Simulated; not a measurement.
# CeGa3, a composed functional: a self-consistent calculation at fixed positions

Program: an electronic-structure code (development build), plane waves with its own PAW datasets. The cell is a known structure type with other elements put in, then strained and with its atoms displaced. It was generated, and needn't be a real material.

## Input

Lengths are in Å, energies in eV and positions fractional. Keys for the starting density, mixing and convergence are left out.

```yaml
crystal:
  lattice:
    - [4.22415, 0.058501, 0.01611]
    - [0.058501, 4.167816, -0.078087]
    - [0.01611, -0.078087, 4.263446]
  atoms:
    - { symbol: Ce, position: [0.924745, 0.974566, 0.978006] }
    - { symbol: Ga, position: [0.946129, 0.522615, 0.53574] }
    - { symbol: Ga, position: [0.483322, 0.99244, 0.529182] }
    - { symbol: Ga, position: [0.503183, 0.469771, 0.969559] }
kpoints:
  mp_grid: { grid: [4, 4, 4], shift: [0.0, 0.5, 0.0] }
magnetization:
  spin_polarized: false
scf:
  occupations: { method: gaussian, width: 0.0189 }
  lower_state_search: "off"
hamiltonian:
  pseudopotentials: { kind: paw }
  xc: { exchange: rpbe, correlation: pbe }
basis:
  ecutwfc: 420
```

## Result

- Free energy: -17951.7091 eV per cell, -4487.9273 eV per atom (its zero depends on the PAW datasets)
- Energy extrapolated to zero smearing: -17951.7086 eV per cell
- Valence electrons: 51
- k-points at the start of the run: 32
- Spin: not polarised

Electrons near each atom are the smooth valence density's integral over a sphere (radii in Å: Ce 1.40, Ga 1.40). The spheres may overlap, only waves up to 11 Å⁻¹ are summed, and the values aren't ionic charges.

| Atom | Electrons |
|---|---|
| Ce 1 | 9.69 |
| Ga 2 | 12.17 |
| Ga 3 | 12.15 |
| Ga 4 | 12.19 |

Long-wave Fourier components of the smooth valence density, as its integral over the cell times exp(-iG·r), in electrons:

| h k l | d, Å | Re | Im |
|---|---|---|---|
| 0 0 1 | 4.261 | -3.16 | 7.37 |
| 1 0 0 | 4.223 | -4.74 | 5.95 |
| 0 1 0 | 4.165 | -3.19 | 1.16 |
| 0 1 -1 | 3.035 | -4.31 | -1.26 |
| 1 0 1 | 3.012 | -5.32 | -0.62 |
| 1 1 0 | 3.008 | -5.32 | 1.11 |
| 1 0 -1 | 2.987 | -3.61 | 1.11 |
| 0 1 1 | 2.924 | -4.76 | -4.05 |
| 1 -1 0 | 2.924 | -4.05 | -5.20 |
| 1 1 -1 | 2.482 | 25.7 | 7.20 |
| 1 -1 1 | 2.448 | 26.3 | 2.08 |
| 1 1 1 | 2.433 | 25.4 | 4.25 |
| 1 -1 -1 | 2.376 | 23.4 | 4.35 |
| 0 0 2 | 2.131 | 21.8 | -2.48 |

This state isn't known to be the ground state.
